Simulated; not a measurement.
# Ba2Cu2P2F2, r2SCAN with spin-orbit coupling: a self-consistent calculation at fixed positions

Program: an electronic-structure code (development build), plane waves with its own PAW datasets. The cell is a known structure type with other elements put in, then strained and with its atoms displaced. It was generated, and needn't be a real material.

## Input

Lengths are in Å, energies in eV and positions fractional. Keys for the starting density, mixing and convergence are left out.

```yaml
crystal:
  lattice:
    - [4.170786, -0.009928, 0.021571]
    - [-0.009928, 4.122737, 0.006054]
    - [0.049053, 0.013768, 9.318577]
  atoms:
    - { symbol: Ba, position: [0.252216, 0.249577, 0.335087] }
    - { symbol: Ba, position: [0.752077, 0.744782, 0.667] }
    - { symbol: Cu, position: [0.241137, 0.745561, 0.000707], spin: 1, spin_axis: [0.00526, 0.00148, 0.99999] }
    - { symbol: Cu, position: [0.747862, 0.249984, 0.999359], spin: 1, spin_axis: [0.00526, 0.00148, 0.99999] }
    - { symbol: P, position: [0.736214, 0.753465, 0.135849] }
    - { symbol: P, position: [0.253263, 0.247132, 0.855454] }
    - { symbol: F, position: [0.253079, 0.756468, 0.499927] }
    - { symbol: F, position: [0.747731, 0.254069, 0.497045] }
kpoints:
  mp_grid: { grid: [4, 5, 2], shift: [0.5, 0.5, 0.5] }
magnetization:
  noncollinear: true
  spin_orbit: true
scf:
  occupations: { method: fermi_dirac }
hamiltonian:
  pseudopotentials: { kind: paw_fr }
  xc: r2scan
basis:
  ecutwfc: 500
```

## Result

- Free energy: -28308.0312 eV per cell, -3538.5039 eV per atom (its zero depends on the PAW datasets)
- Energy extrapolated to zero smearing: -28307.9590 eV per cell
- Valence electrons: 82
- k-points at the start of the run: 40
- Spin: spinor wavefunctions, with every site's spin moment under 0.01 μB

Electrons near each atom are the smooth valence density's integral over a sphere (radii in Å: Ba 1.40, Cu 1.40, P 1.39, F 0.96). The spheres may overlap, only waves up to 11 Å⁻¹ are summed, and the values aren't ionic charges.

| Atom | Electrons |
|---|---|
| Ba 1 | 7.39 |
| Ba 2 | 7.39 |
| Cu 3 | 18.53 |
| Cu 4 | 18.53 |
| P 5 | 4.51 |
| P 6 | 4.49 |
| F 7 | 6.75 |
| F 8 | 6.75 |

Long-wave Fourier components of the smooth valence density, as its integral over the cell times exp(-iG·r), in electrons:

| h k l | d, Å | Re | Im |
|---|---|---|---|
| 0 0 1 | 9.318 | 20.1 | 0.08 |
| 0 0 2 | 4.659 | 39.1 | 0.23 |
| 1 0 0 | 4.171 | 0.14 | 0.01 |
| 0 1 0 | 4.123 | -0.40 | -0.01 |
| 1 0 1 | 3.822 | -3.62 | 0.44 |
| 1 0 -1 | 3.792 | 4.98 | -0.06 |
| 0 1 1 | 3.774 | -4.61 | 0.02 |
| 0 1 -1 | 3.766 | 3.81 | 0.32 |
| 1 0 2 | 3.124 | 10.2 | 0.18 |
| 0 0 3 | 3.106 | 22.1 | -0.77 |
| 0 1 2 | 3.092 | 10.2 | 0.22 |
| 1 0 -2 | 3.091 | -9.07 | 0.11 |
| 0 1 -2 | 3.083 | -10.7 | 0.02 |
| 1 -1 0 | 2.939 | -29.8 | -1.01 |

This state isn't known to be the ground state.
